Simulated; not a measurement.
# Si7Ir2Ce3, PBE: a self-consistent calculation at fixed positions

Program: an electronic-structure code (development build), plane waves with its own PAW datasets. The cell is a crystal's, with a point defect. It was generated, and needn't be a real material.

## Input

Lengths are in Å, energies in eV and positions fractional. Keys for the starting density, mixing and convergence are left out.

```yaml
crystal:
  lattice:
    - [4.146879, 0.023021, 0.056968]
    - [2.000303, -13.29305, 0.104883]
    - [-0.058273, 0.024599, -4.147132]
  atoms:
    - { symbol: Si, position: [0.429969, 0.175316, 0.004304] }
    - { symbol: Si, position: [0.581313, 0.82626, 0.005594] }
    - { symbol: Si, position: [0.446955, 0.100088, 0.504377] }
    - { symbol: Si, position: [0.228, 0.549789, 0.975779] }
    - { symbol: Si, position: [0.779345, 0.448467, 0.010314] }
    - { symbol: Ir, position: [0.137171, 0.726618, 0.993695] }
    - { symbol: Ir, position: [0.890526, 0.274224, 0.00778] }
    - { symbol: Ce, position: [0.992585, 0.997344, 0.979965] }
    - { symbol: Si, position: [0.08485, 0.808962, 0.493437] }
    - { symbol: Si, position: [0.910525, 0.195841, 0.542768] }
    - { symbol: Ce, position: [0.276503, 0.352162, 0.498053] }
    - { symbol: Ce, position: [0.643384, 0.637195, 0.498361] }
kpoints:
  mp_grid: { grid: [5, 2, 4], shift: [0.0, 0.0, 0.0] }
magnetization:
  spin_polarized: false
scf:
  occupations: { method: fermi_dirac }
  lower_state_search: "off"
hamiltonian:
  pseudopotentials: { kind: paw }
  xc: pbe
basis:
  ecutwfc: 420
```

## Result

- Free energy: -48055.3922 eV per cell, -4004.6160 eV per atom (its zero depends on the PAW datasets)
- Energy extrapolated to zero smearing: -48055.1591 eV per cell
- Valence electrons: 98
- k-points at the start of the run: 22
- Spin: not polarised

Electrons near each atom are the smooth valence density's integral over a sphere (radii in Å: Si 1.40, Ir 1.40, Ce 1.40). The spheres may overlap, only waves up to 11 Å⁻¹ are summed, and the values aren't ionic charges.

| Atom | Electrons |
|---|---|
| Si 1 | 3.86 |
| Si 2 | 3.39 |
| Si 3 | 3.71 |
| Si 4 | 3.55 |
| Si 5 | 3.58 |
| Ir 6 | 16.41 |
| Ir 7 | 16.57 |
| Ce 8 | 9.31 |
| Si 9 | 3.61 |
| Si 10 | 4.09 |
| Ce 11 | 9.45 |
| Ce 12 | 9.37 |

Long-wave Fourier components of the smooth valence density, as its integral over the cell times exp(-iG·r), in electrons:

| h k l | d, Å | Re | Im |
|---|---|---|---|
| 0 1 0 | 13.303 | -5.82 | -2.56 |
| 0 2 0 | 6.652 | -25.9 | -2.48 |
| 0 3 0 | 4.434 | 20.7 | -0.18 |
| 0 0 1 | 4.146 | 20.4 | 1.21 |
| 1 0 0 | 4.103 | 18.1 | -3.21 |
| 1 1 0 | 4.089 | 14.0 | -1.97 |
| 0 1 -1 | 3.971 | 7.09 | 0.54 |
| 0 1 1 | 3.945 | 5.79 | 2.41 |
| 1 -1 0 | 3.772 | -4.36 | 3.06 |
| 1 2 0 | 3.739 | -6.68 | 7.83 |
| 0 2 -1 | 3.537 | -12.0 | 1.18 |
| 0 2 1 | 3.500 | -10.3 | 2.65 |
| 0 4 0 | 3.326 | 13.0 | -1.75 |
| 1 -2 0 | 3.288 | -11.7 | -2.24 |

This state isn't known to be the ground state.
